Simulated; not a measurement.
# Re2Sn2Ba3, PBE: a self-consistent calculation at fixed positions

Program: an electronic-structure code (development build), plane waves with its own PAW datasets. The cell is a known structure type with other elements put in, then strained and with its atoms displaced. It was generated, and needn't be a real material.

## Input

Lengths are in Å, energies in eV and positions fractional. Keys for the starting density, mixing and convergence are left out.

```yaml
crystal:
  lattice:
    - [-0.087347, -0.057985, 5.368839]
    - [4.584949, -0.24676, -0.076725]
    - [1.781985, 9.860221, -2.837167]
  atoms:
    - { symbol: Re, position: [0.436261, 0.071565, 0.871408] }
    - { symbol: Re, position: [0.56563, 0.944469, 0.100607] }
    - { symbol: Sn, position: [0.393989, 0.63144, 0.728813] }
    - { symbol: Sn, position: [0.64794, 0.331495, 0.283326] }
    - { symbol: Ba, position: [0.017531, 0.520654, 0.995144] }
    - { symbol: Ba, position: [0.13899, 0.807101, 0.374032] }
    - { symbol: Ba, position: [0.800651, 0.183904, 0.628561] }
kpoints:
  mp_grid: { grid: [4, 4, 2], shift: [0.0, 0.0, 0.0] }
magnetization:
  spin_polarized: false
scf:
  occupations: { method: fermi_dirac }
  lower_state_search: "off"
hamiltonian:
  pseudopotentials: { kind: paw }
  xc: pbe
basis:
  ecutwfc: 420
```

## Result

- Free energy: -51631.7215 eV per cell, -7375.9602 eV per atom (its zero depends on the PAW datasets)
- Energy extrapolated to zero smearing: -51631.5944 eV per cell
- Valence electrons: 88
- k-points at the start of the run: 20
- Spin: not polarised

Electrons near each atom are the smooth valence density's integral over a sphere (radii in Å: Re 1.40, Sn 1.40, Ba 1.40). The spheres may overlap, only waves up to 11 Å⁻¹ are summed, and the values aren't ionic charges.

| Atom | Electrons |
|---|---|
| Re 1 | 13.71 |
| Re 2 | 13.61 |
| Sn 3 | 12.43 |
| Sn 4 | 12.33 |
| Ba 5 | 7.36 |
| Ba 6 | 7.37 |
| Ba 7 | 7.38 |

Long-wave Fourier components of the smooth valence density, as its integral over the cell times exp(-iG·r), in electrons:

| h k l | d, Å | Re | Im |
|---|---|---|---|
| 0 0 1 | 9.908 | 13.3 | 2.41 |
| 1 0 -1 | 5.212 | -26.1 | 3.26 |
| 1 0 0 | 5.146 | -25.2 | 2.71 |
| 0 0 2 | 4.954 | -12.0 | 2.60 |
| 0 1 0 | 4.556 | 6.96 | -1.70 |
| 0 1 1 | 4.343 | 5.30 | 0.29 |
| 1 0 -2 | 4.217 | 3.65 | -1.94 |
| 1 0 1 | 4.114 | 2.74 | -5.94 |
| 0 1 -1 | 3.963 | 12.4 | 1.96 |
| 0 1 2 | 3.575 | 12.2 | 2.06 |
| 1 -1 -1 | 3.537 | 3.49 | -1.56 |
| 1 1 0 | 3.417 | 3.61 | 3.55 |
| 1 -1 0 | 3.406 | -25.3 | -0.70 |
| 1 1 -1 | 3.333 | -29.3 | 1.55 |

This state isn't known to be the ground state.
